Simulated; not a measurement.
# Co4, PBE: a self-consistent calculation at fixed positions

Program: an electronic-structure code (development build), plane waves with its own PAW datasets. The cell is strained, with displaced atoms. It was generated, and needn't be a real material.

## Input

Lengths are in Å, energies in eV and positions fractional. Keys for the starting density, mixing and convergence are left out.

```yaml
crystal:
  lattice:
    - [-1.942337, 1.839162, 3.502615]
    - [1.768393, -1.847944, 3.420034]
    - [1.883977, 1.872164, -0.045682]
  atoms:
    - { symbol: Co, position: [0.901996, 0.921989, 0.018761] }
    - { symbol: Co, position: [0.022366, 0.534735, 0.549691] }
    - { symbol: Co, position: [0.397272, 0.029542, 0.573654] }
    - { symbol: Co, position: [0.537212, 0.491264, 0.011093] }
kpoints:
  mp_grid: { grid: [4, 5, 7], shift: [0.0, 0.5, 0.5] }
magnetization:
  spin_polarized: false
scf:
  occupations: { method: fermi_dirac }
  lower_state_search: "off"
hamiltonian:
  pseudopotentials: { kind: paw }
  xc: pbe
basis:
  ecutwfc: 420
```

## Result

- Free energy: -20502.0543 eV per cell, -5125.5136 eV per atom (its zero depends on the PAW datasets)
- Energy extrapolated to zero smearing: -20501.8479 eV per cell
- Valence electrons: 68
- k-points at the start of the run: 71
- Spin: not polarised

Electrons near each atom are the smooth valence density's integral over a sphere (radii in Å: Co 1.39). The spheres may overlap, only waves up to 11 Å⁻¹ are summed, and the values aren't ionic charges.

| Atom | Electrons |
|---|---|
| Co 1 | 17.23 |
| Co 2 | 17.27 |
| Co 3 | 16.68 |
| Co 4 | 16.71 |

Long-wave Fourier components of the smooth valence density, as its integral over the cell times exp(-iG·r), in electrons:

| h k l | d, Å | Re | Im |
|---|---|---|---|
| 1 0 0 | 4.238 | 0.49 | 0.98 |
| 0 1 0 | 4.107 | -1.57 | 6.42 |
| 1 1 0 | 3.458 | -5.39 | 8.40 |
| 0 0 1 | 2.655 | 1.70 | 6.68 |
| 1 -1 0 | 2.614 | 3.25 | -11.4 |
| 1 0 -1 | 2.277 | -8.28 | 16.4 |
| 0 1 -1 | 2.247 | -1.45 | 2.80 |
| 1 0 1 | 2.224 | 0.08 | 14.5 |
| 0 1 1 | 2.212 | -0.03 | 4.94 |
| 1 1 -1 | 2.143 | 29.6 | 16.0 |
| 2 1 0 | 2.135 | -15.1 | 27.8 |
| 2 0 0 | 2.119 | 24.6 | 11.8 |
| 1 2 0 | 2.085 | -11.4 | 3.01 |
| 1 1 1 | 2.070 | 32.4 | -0.36 |

This state isn't known to be the ground state.
